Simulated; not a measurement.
# Ag4Cd4, r2SCAN: a self-consistent calculation at fixed positions

Program: an electronic-structure code (development build), plane waves with its own PAW datasets. The cell is a known structure type with other elements put in, at an estimated volume, with no exact symmetry. It was generated, and needn't be a real material.

## Input

Lengths are in Å, energies in eV and positions fractional. Keys for the starting density, mixing and convergence are left out.

```yaml
crystal:
  lattice:
    - [6.75302792, 3.3581629, -0.05181227]
    - [-0.06106989, 6.83846658, -0.00738785]
    - [-0.02405866, -0.00369393, 3.40535801]
  atoms:
    - { symbol: Ag, position: [0.987614, 0.010779, 0.993045] }
    - { symbol: Ag, position: [0.985877, 0.503946, 0.999891] }
    - { symbol: Ag, position: [0.506871, 0.260265, 0.988336] }
    - { symbol: Ag, position: [0.49992, 0.750837, 0.00731] }
    - { symbol: Cd, position: [0.249514, 0.128091, 0.498831] }
    - { symbol: Cd, position: [0.249891, 0.623537, 0.515053] }
    - { symbol: Cd, position: [0.749257, 0.374944, 0.499987] }
    - { symbol: Cd, position: [0.759022, 0.859583, 0.49603] }
kpoints:
  mp_grid: { grid: [3, 3, 5], shift: [0.0, 0.0, 0.0] }
magnetization:
  spin_polarized: false
scf:
  occupations: { method: fermi_dirac, width: 0.0265 }
  lower_state_search: "off"
hamiltonian:
  pseudopotentials: { kind: paw }
  xc: r2scan
basis:
  ecutwfc: 500
```

## Result

- Free energy: -63488.7947 eV per cell, -7936.0993 eV per atom (its zero depends on the PAW datasets)
- Energy extrapolated to zero smearing: -63488.7906 eV per cell
- Valence electrons: 156
- k-points at the start of the run: 23
- Spin: not polarised

Electrons near each atom are the smooth valence density's integral over a sphere (radii in Å: Ag 1.40, Cd 1.40). The spheres may overlap, only waves up to 11 Å⁻¹ are summed, and the values aren't ionic charges.

| Atom | Electrons |
|---|---|
| Ag 1 | 18.04 |
| Ag 2 | 18.07 |
| Ag 3 | 18.04 |
| Ag 4 | 18.04 |
| Cd 5 | 18.69 |
| Cd 6 | 18.71 |
| Cd 7 | 18.77 |
| Cd 8 | 18.74 |

Long-wave Fourier components of the smooth valence density, as its integral over the cell times exp(-iG·r), in electrons:

| h k l | d, Å | Re | Im |
|---|---|---|---|
| 1 0 0 | 6.782 | 0.91 | 3.61 |
| 0 1 0 | 6.150 | -2.69 | 0.10 |
| 1 1 0 | 6.062 | 1.02 | -1.14 |
| 1 -1 0 | 3.803 | 2.09 | -1.04 |
| 2 1 0 | 3.741 | -2.03 | -0.22 |
| 1 2 0 | 3.419 | -3.29 | -4.60 |
| 0 0 1 | 3.405 | -3.19 | 1.90 |
| 2 0 0 | 3.391 | -3.54 | 4.79 |
| 0 2 0 | 3.075 | -2.96 | -0.83 |
| 1 0 -1 | 3.061 | -2.25 | 2.44 |
| 2 2 0 | 3.031 | 1.59 | 4.78 |
| 1 0 1 | 3.026 | 0.64 | 2.83 |
| 0 1 1 | 2.985 | 1.25 | -1.76 |
| 1 1 -1 | 2.980 | 4.17 | -2.48 |

This state isn't known to be the ground state.
